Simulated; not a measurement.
# SrGa4, PBE: a self-consistent calculation at fixed positions

Program: an electronic-structure code (development build), plane waves with its own PAW datasets. The cell is strained, with displaced atoms. It was generated, and needn't be a real material.

## Input

Lengths are in Å, energies in eV and positions fractional. Keys for the starting density, mixing and convergence are left out.

```yaml
crystal:
  lattice:
    - [-0.065658, 4.434372, 0.01498]
    - [4.346638, -0.065658, 0.049296]
    - [2.081024, 2.166286, -5.314493]
  atoms:
    - { symbol: Sr, position: [0.93257, 0.042133, 0.961113] }
    - { symbol: Ga, position: [0.635668, 0.194167, 0.569941] }
    - { symbol: Ga, position: [0.265077, 0.739312, 0.535687] }
    - { symbol: Ga, position: [0.365712, 0.377206, 0.264553] }
    - { symbol: Ga, position: [0.532247, 0.551306, 0.747419] }
kpoints:
  mp_grid: { grid: [5, 5, 4], shift: [0.0, 0.5, 0.5] }
magnetization:
  spin_polarized: false
scf:
  occupations: { method: fermi_dirac, width: 0.0519 }
  lower_state_search: "off"
hamiltonian:
  pseudopotentials: { kind: paw }
  xc: pbe
basis:
  ecutwfc: 420
```

## Result

- Free energy: -18675.4792 eV per cell, -3735.0958 eV per atom (its zero depends on the PAW datasets)
- Energy extrapolated to zero smearing: -18675.4741 eV per cell
- Valence electrons: 62
- k-points at the start of the run: 50
- Spin: not polarised

Electrons near each atom are the smooth valence density's integral over a sphere (radii in Å: Sr 1.40, Ga 1.40). The spheres may overlap, only waves up to 11 Å⁻¹ are summed, and the values aren't ionic charges.

| Atom | Electrons |
|---|---|
| Sr 1 | 8.13 |
| Ga 2 | 12.40 |
| Ga 3 | 12.46 |
| Ga 4 | 12.06 |
| Ga 5 | 12.71 |

Long-wave Fourier components of the smooth valence density, as its integral over the cell times exp(-iG·r), in electrons:

| h k l | d, Å | Re | Im |
|---|---|---|---|
| 0 0 1 | 5.346 | -15.4 | 9.25 |
| 1 0 0 | 4.105 | -19.5 | -5.71 |
| 1 0 1 | 4.084 | 1.92 | 1.12 |
| 0 1 0 | 4.057 | -8.60 | -5.01 |
| 0 1 1 | 3.993 | -4.26 | -1.90 |
| 1 -1 0 | 3.150 | 4.37 | 3.03 |
| 1 1 1 | 3.057 | 1.54 | 6.31 |
| 1 0 -1 | 2.787 | 19.8 | 9.22 |
| 0 1 -1 | 2.786 | 9.47 | -1.70 |
| 1 0 2 | 2.768 | 14.8 | 8.34 |
| 1 -1 1 | 2.728 | 17.6 | -0.66 |
| 0 1 2 | 2.725 | 18.3 | 3.78 |
| 1 -1 -1 | 2.701 | 17.5 | 8.35 |
| 1 1 0 | 2.678 | 23.5 | 12.1 |

This state isn't known to be the ground state.
